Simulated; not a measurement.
# NaO3Fe2, a composed functional: a self-consistent calculation at fixed positions

Program: an electronic-structure code (development build), plane waves with its own PAW datasets. The cell is strained, with displaced atoms. It was generated, and needn't be a real material.

## Input

Lengths are in Å, energies in eV and positions fractional. Keys for the starting density, mixing and convergence are left out.

```yaml
crystal:
  lattice:
    - [3.09909, -0.080569, 0.037879]
    - [-1.61932, 2.668903, -0.00838]
    - [0.096693, 0.031125, 7.476783]
  atoms:
    - { symbol: Na, position: [0.992847, 0.991982, 0.503124], spin: 0.0 }
    - { symbol: O, position: [0.327912, 0.655979, 0.66422], spin: 0.0 }
    - { symbol: O, position: [0.68282, 0.341943, 0.334314], spin: 0.0 }
    - { symbol: O, position: [0.054014, 0.037673, 0.992733], spin: 0.0 }
    - { symbol: Fe, position: [0.296676, 0.651034, 0.171982], spin: 4.0 }
    - { symbol: Fe, position: [0.672291, 0.328629, 0.831741], spin: 4.0 }
kpoints:
  mp_grid: { grid: [4, 4, 1], shift: [0, 0, 0] }
magnetization:
  spin_polarized: true
scf:
  occupations: { method: cold, width: 0.0373 }
hamiltonian:
  pseudopotentials: { kind: paw }
  xc:
    exchange: pbe
    correlation: pbe
    exx: { coeff: 0.324, omega: 0.187 }
basis:
  ecutwfc: 420
```

## Result

The hybrid ran on the mesh above. Its free energy and density were then corrected to a 7×7×3 mesh, by adding the change that a PBE run showed between the two meshes.

- Free energy: -12146.9204 eV per cell, -2024.4867 eV per atom (its zero depends on the PAW datasets)
- Valence electrons: 59
- k-points at the start of the run: 10
- Spin: collinear
- Total spin moment of the cell: about 9.0 μB

Electrons near each atom are the smooth valence density's integral over a sphere (radii in Å: Na 1.40, O 0.95, Fe 1.40). The spheres may overlap, only waves up to 11 Å⁻¹ are summed, and the values aren't ionic charges. The spin moments are the program's own, from other spheres that don't overlap.

| Atom | Electrons | Spin moment, μB |
|---|---|---|
| Na 1 | 9.06 | 0.00 |
| O 2 | 5.71 | 0.34 |
| O 3 | 5.72 | 0.29 |
| O 4 | 5.77 | 0.27 |
| Fe 5 | 15.31 | 3.68 |
| Fe 6 | 15.31 | 3.86 |

Long-wave Fourier components of the smooth valence density, as its integral over the cell times exp(-iG·r), in electrons:

| h k l | d, Å | Re | Im |
|---|---|---|---|
| 0 0 1 | 7.475 | 5.61 | 0.19 |
| 0 0 2 | 3.737 | -6.00 | 0.40 |
| 1 -1 0 | 2.730 | -6.05 | -0.68 |
| 0 1 0 | 2.626 | -5.21 | -1.37 |
| 1 0 0 | 2.607 | -1.26 | -1.75 |
| 1 -1 1 | 2.579 | 2.63 | 0.30 |
| 1 -1 -1 | 2.550 | -14.4 | -1.99 |
| 0 0 3 | 2.492 | -14.4 | 1.72 |
| 0 1 1 | 2.485 | 3.96 | -0.43 |
| 1 0 1 | 2.482 | -14.3 | -3.24 |
| 0 1 -1 | 2.470 | -14.4 | -3.03 |
| 1 0 -1 | 2.442 | 5.57 | -0.36 |
| 1 -1 2 | 2.223 | 34.5 | -0.32 |
| 1 -1 -2 | 2.186 | -1.20 | -0.80 |

This state isn't known to be the ground state.
